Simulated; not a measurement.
# Tl4Sm8, PBE +U: a self-consistent calculation at fixed positions

Program: an electronic-structure code (development build), plane waves with its own PAW datasets. The cell matches entry 1541073 of the Crystallography Open Database, at 1.004 times its volume per atom.

## Input

Lengths are in Å, energies in eV and positions fractional. Keys for the starting density, mixing and convergence are left out.

```yaml
crystal:
  lattice:
    - [2.72627257, 4.72204429, 0.0]
    - [-2.72627257, 4.72204429, 6.78739229]
    - [5.45254515, 0.0, 6.78739229]
  atoms:
    - { symbol: Tl, position: [0.375, 0.2917, 0.9583], spin: 0.0 }
    - { symbol: Tl, position: [0.875, 0.7917, 0.4583], spin: 0.0 }
    - { symbol: Tl, position: [0.12495, 0.20835, 0.54165], spin: 0.0 }
    - { symbol: Tl, position: [0.62495, 0.70835, 0.04165], spin: 0.0 }
    - { symbol: Sm, position: [0.125, 0.5417, 0.2083], spin: 5.0 }
    - { symbol: Sm, position: [0.625, 0.0417, 0.7083], spin: 5.0 }
    - { symbol: Sm, position: [0.37495, 0.95835, 0.29165], spin: 5.0 }
    - { symbol: Sm, position: [0.87495, 0.45835, 0.79165], spin: 5.0 }
    - { symbol: Sm, position: [0.0, 0.0, 0.0], spin: 5.0 }
    - { symbol: Sm, position: [0.5, 0.5, 0.5], spin: 5.0 }
    - { symbol: Sm, position: [0.25, 0.75, 0.75], spin: 5.0 }
    - { symbol: Sm, position: [0.75, 0.25, 0.25], spin: 5.0 }
kpoints:
  mp_grid: { grid: [4, 3, 3], shift: [0.0, 0.0, 0.0] }
magnetization:
  spin_polarized: true
scf:
  occupations: { method: fermi_dirac, width: 0.0264 }
hamiltonian:
  pseudopotentials: { kind: paw }
  xc: pbe
  hubbard:
    projectors: all-electron-ortho-atomic
    sites: [{ species: Sm, l: f, u_eff: 6.28 }]
basis:
  ecutwfc: 420
```

## Result

- Free energy: -111730.2655 eV per cell, -9310.8555 eV per atom (its zero depends on the PAW datasets)
- Energy extrapolated to zero smearing: -111730.2522 eV per cell
- Valence electrons: 180
- k-points at the start of the run: 19
- Spin: collinear
- Total spin moment of the cell: about 50.6 μB

Electrons near each atom are the smooth valence density's integral over a sphere (radii in Å: Tl 1.40, Sm 1.40). The spheres may overlap, only waves up to 11 Å⁻¹ are summed, and the values aren't ionic charges. The spin moments are the program's own, from other spheres that don't overlap.

| Atom | Electrons | Spin moment, μB |
|---|---|---|
| Tl 1 | 11.46 | 0.05 |
| Tl 2 | 11.46 | 0.05 |
| Tl 3 | 11.46 | 0.05 |
| Tl 4 | 11.46 | 0.05 |
| Sm 5 | 13.92 | 5.96 |
| Sm 6 | 13.92 | 5.96 |
| Sm 7 | 13.92 | 5.96 |
| Sm 8 | 13.92 | 5.96 |
| Sm 9 | 13.89 | 6.04 |
| Sm 10 | 13.89 | 6.04 |
| Sm 11 | 13.89 | 6.04 |
| Sm 12 | 13.89 | 6.04 |

Long-wave Fourier components of the smooth valence density, as its integral over the cell times exp(-iG·r), in electrons:

| h k l | d, Å | Re | Im |
|---|---|---|---|
| 1 1 0 | 4.722 | 4.32 | 0.00 |
| 0 1 -1 | 4.722 | 4.30 | 0.01 |
| 1 0 1 | 4.722 | 4.30 | -0.01 |
| 1 0 -1 | 3.876 | 7.06 | 0.00 |
| 1 2 1 | 3.876 | -7.07 | 0.00 |
| 0 0 2 | 3.876 | -7.09 | 0.00 |
| 0 2 0 | 3.876 | 7.09 | 0.00 |
| 1 -1 0 | 3.876 | -7.07 | 0.00 |
| 1 1 2 | 3.876 | 7.08 | 0.00 |
| 0 2 2 | 3.394 | -31.4 | 0.00 |
| 1 -1 -2 | 2.756 | 61.1 | 0.00 |
| 1 3 2 | 2.756 | 61.1 | 0.00 |
| 0 1 3 | 2.756 | 61.1 | 0.01 |
| 0 3 1 | 2.756 | 61.1 | -0.01 |

This state isn't known to be the ground state. An open f shell has many self-consistent states, and a run often ends in a higher one.
